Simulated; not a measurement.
# PrSi2Au2, r2SCAN: a self-consistent calculation at fixed positions

Program: an electronic-structure code (development build), plane waves with its own PAW datasets. The cell is strained, with displaced atoms. It was generated, and needn't be a real material.

## Input

Lengths are in Å, energies in eV and positions fractional. Keys for the starting density, mixing and convergence are left out.

```yaml
crystal:
  lattice:
    - [0.013145, 4.530146, -0.005227]
    - [4.392228, 0.013145, 0.029111]
    - [2.168218, 2.277834, -5.17453]
  atoms:
    - { symbol: Pr, position: [0.977702, 0.969804, 0.027515] }
    - { symbol: Si, position: [0.398356, 0.339849, 0.218264] }
    - { symbol: Si, position: [0.604916, 0.637472, 0.77905] }
    - { symbol: Au, position: [0.730478, 0.245677, 0.493664] }
    - { symbol: Au, position: [0.273539, 0.750128, 0.511747] }
kpoints:
  mp_grid: { grid: [4, 5, 4], shift: [0.5, 0.0, 0.0] }
magnetization:
  spin_polarized: true
scf:
  occupations: { method: fermi_dirac, width: 0.0745 }
hamiltonian:
  pseudopotentials: { kind: paw }
  xc: r2scan
basis:
  ecutwfc: 500
```

## Result

- Free energy: -34556.6640 eV per cell, -6911.3328 eV per atom (its zero depends on the PAW datasets)
- Energy extrapolated to zero smearing: -34556.6339 eV per cell
- Valence electrons: 59
- k-points at the start of the run: 40
- Spin: collinear
- Total spin moment of the cell: about 2.3 μB

Electrons near each atom are the smooth valence density's integral over a sphere (radii in Å: Pr 1.40, Si 1.40, Au 1.40). The spheres may overlap, only waves up to 11 Å⁻¹ are summed, and the values aren't ionic charges. The spin moments are the program's own, from other spheres that don't overlap.

| Atom | Electrons | Spin moment, μB |
|---|---|---|
| Pr 1 | 10.37 | 2.27 |
| Si 2 | 3.44 | -0.01 |
| Si 3 | 3.43 | -0.01 |
| Au 4 | 17.95 | -0.01 |
| Au 5 | 17.96 | -0.01 |

Long-wave Fourier components of the smooth valence density, as its integral over the cell times exp(-iG·r), in electrons:

| h k l | d, Å | Re | Im |
|---|---|---|---|
| 0 0 1 | 5.186 | -21.6 | -1.09 |
| 1 0 1 | 4.155 | 10.5 | -0.42 |
| 1 0 0 | 4.148 | 0.70 | 1.22 |
| 0 1 0 | 4.064 | 5.76 | 1.33 |
| 0 1 1 | 4.025 | 2.21 | -0.15 |
| 1 1 1 | 3.163 | -15.7 | 1.52 |
| 1 -1 0 | 3.144 | -16.0 | 0.14 |
| 1 0 2 | 2.752 | 0.24 | -0.77 |
| 1 0 -1 | 2.745 | 6.96 | 1.52 |
| 0 1 -1 | 2.734 | 6.46 | 1.83 |
| 1 1 0 | 2.710 | 25.6 | 1.56 |
| 1 -1 1 | 2.702 | 25.4 | -1.94 |
| 0 1 2 | 2.699 | 7.70 | -0.79 |
| 1 1 2 | 2.691 | 25.7 | -0.71 |

This state isn't known to be the ground state. An open f shell has many self-consistent states, and a run often ends in a higher one.
